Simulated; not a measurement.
# Ta2Se4Sn2, BLYP: a self-consistent calculation at fixed positions

Program: an electronic-structure code (development build), plane waves with its own PAW datasets. The cell is a known structure type with other elements put in, at an estimated volume. It was generated, and needn't be a real material.

## Input

Lengths are in Å, energies in eV and positions fractional. Keys for the starting density, mixing and convergence are left out.

```yaml
crystal:
  lattice:
    - [1.710061, 2.961909, 0.0]
    - [-1.710061, 2.961909, 0.0]
    - [0.0, 0.0, 18.037974]
  atoms:
    - { symbol: Ta, position: [0.3333, 0.3334, 0.25] }
    - { symbol: Ta, position: [0.6666, 0.6667, 0.75] }
    - { symbol: Se, position: [0.0, 0.0, 0.1606] }
    - { symbol: Se, position: [0.0, 0.0, 0.6606] }
    - { symbol: Se, position: [0.0, 0.0, 0.3394] }
    - { symbol: Se, position: [0.0, 0.0, 0.8394] }
    - { symbol: Sn, position: [0.0, 0.0, 0.0] }
    - { symbol: Sn, position: [0.0, 0.0, 0.5] }
kpoints:
  mp_grid: { grid: [6, 6, 1], shift: [0.0, 0.0, 0.0] }
magnetization:
  spin_polarized: false
scf:
  occupations: { method: methfessel_paxton, width: 0.1574 }
  lower_state_search: "off"
hamiltonian:
  pseudopotentials: { kind: paw }
  xc: blyp
basis:
  ecutwfc: 420
```

## Result

- Free energy: -53918.2057 eV per cell, -6739.7757 eV per atom (its zero depends on the PAW datasets)
- Energy extrapolated to zero smearing: -53918.2060 eV per cell
- Valence electrons: 118
- k-points at the start of the run: 13
- Spin: not polarised

Electrons near each atom are the smooth valence density's integral over a sphere (radii in Å: Ta 1.40, Se 1.40, Sn 1.40). The spheres may overlap, only waves up to 11 Å⁻¹ are summed, and the values aren't ionic charges.

| Atom | Electrons |
|---|---|
| Ta 1 | 11.44 |
| Ta 2 | 11.44 |
| Se 3 | 15.32 |
| Se 4 | 15.32 |
| Se 5 | 15.32 |
| Se 6 | 15.32 |
| Sn 7 | 12.09 |
| Sn 8 | 12.09 |

Long-wave Fourier components of the smooth valence density, as the integral over the cell of the density times exp(-iG·r), in electrons:

| h k l | d, Å | Re | Im |
|---|---|---|---|
| 0 0 2 | 9.019 | -24.2 | 0.00 |
| 0 0 4 | 4.510 | 6.76 | 0.00 |
| 0 0 6 | 3.006 | 46.0 | 0.00 |
| 0 1 0 | 2.962 | 52.8 | 0.00 |
| 1 0 0 | 2.962 | 52.8 | 0.00 |
| 1 1 0 | 2.962 | 52.8 | 0.00 |
| 0 1 1 | 2.923 | -11.0 | 0.00 |
| 0 1 -1 | 2.923 | 11.0 | 0.00 |
| 1 0 1 | 2.923 | -11.0 | 0.00 |
| 1 0 -1 | 2.923 | 11.0 | 0.00 |
| 1 1 1 | 2.923 | 11.0 | 0.00 |
| 1 1 -1 | 2.923 | -11.0 | 0.00 |
| 0 1 2 | 2.814 | 3.29 | 0.00 |
| 0 1 -2 | 2.814 | 3.29 | 0.00 |

This state isn't known to be the ground state.
